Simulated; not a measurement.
# HgTi, a composed functional: a self-consistent calculation at fixed positions

Program: an electronic-structure code (development build), plane waves with its own PAW datasets. The cell is strained, with displaced atoms. It was generated, and needn't be a real material.

## Input

Lengths are in Å, energies in eV and positions fractional. Keys for the starting density, mixing and convergence are left out.

```yaml
crystal:
  lattice:
    - [3.07581, -0.001448, 0.002106]
    - [-0.001448, 3.071739, -0.000762]
    - [0.002828, -0.001023, 4.131233]
  atoms:
    - { symbol: Hg, position: [0.987816, 0.015121, 0.010805] }
    - { symbol: Ti, position: [0.470731, 0.516461, 0.488548] }
kpoints:
  mp_grid: { grid: [6, 6, 4], shift: [0.5, 0.5, 0.0] }
magnetization:
  spin_polarized: false
scf:
  occupations: { method: fermi_dirac }
  lower_state_search: "off"
hamiltonian:
  pseudopotentials: { kind: paw }
  xc: { exchange: rpbe, correlation: lda }
basis:
  ecutwfc: 420
```

## Result

- Free energy: -16449.3317 eV per cell, -8224.6658 eV per atom (its zero depends on the PAW datasets)
- Energy extrapolated to zero smearing: -16449.2888 eV per cell
- Valence electrons: 32
- k-points at the start of the run: 72
- Spin: not polarised

Electrons near each atom are the smooth valence density's integral over a sphere (radii in Å: Hg 1.40, Ti 1.40). The spheres may overlap, only waves up to 11 Å⁻¹ are summed, and the values aren't ionic charges.

| Atom | Electrons |
|---|---|
| Hg 1 | 18.79 |
| Ti 2 | 10.71 |

Long-wave Fourier components of the smooth valence density, as its integral over the cell times exp(-iG·r), in electrons:

| h k l | d, Å | Re | Im |
|---|---|---|---|
| 0 0 1 | 4.131 | 6.37 | -1.70 |
| 1 0 0 | 3.076 | 5.50 | -0.38 |
| 0 1 0 | 3.072 | 5.39 | -0.45 |
| 1 0 1 | 2.469 | 16.2 | 1.64 |
| 0 1 -1 | 2.466 | 16.3 | -1.35 |
| 1 0 -1 | 2.466 | 16.3 | 2.17 |
| 0 1 1 | 2.464 | 16.3 | -1.86 |
| 1 -1 0 | 2.175 | 13.7 | 3.00 |
| 1 1 0 | 2.172 | 14.0 | 0.27 |
| 0 0 2 | 2.066 | 13.2 | -0.35 |
| 1 -1 1 | 1.925 | 2.87 | -0.87 |
| 1 1 1 | 1.923 | 2.63 | -1.32 |
| 1 -1 -1 | 1.923 | 2.51 | 0.72 |
| 1 1 -1 | 1.922 | 2.60 | 0.31 |

This state isn't known to be the ground state.
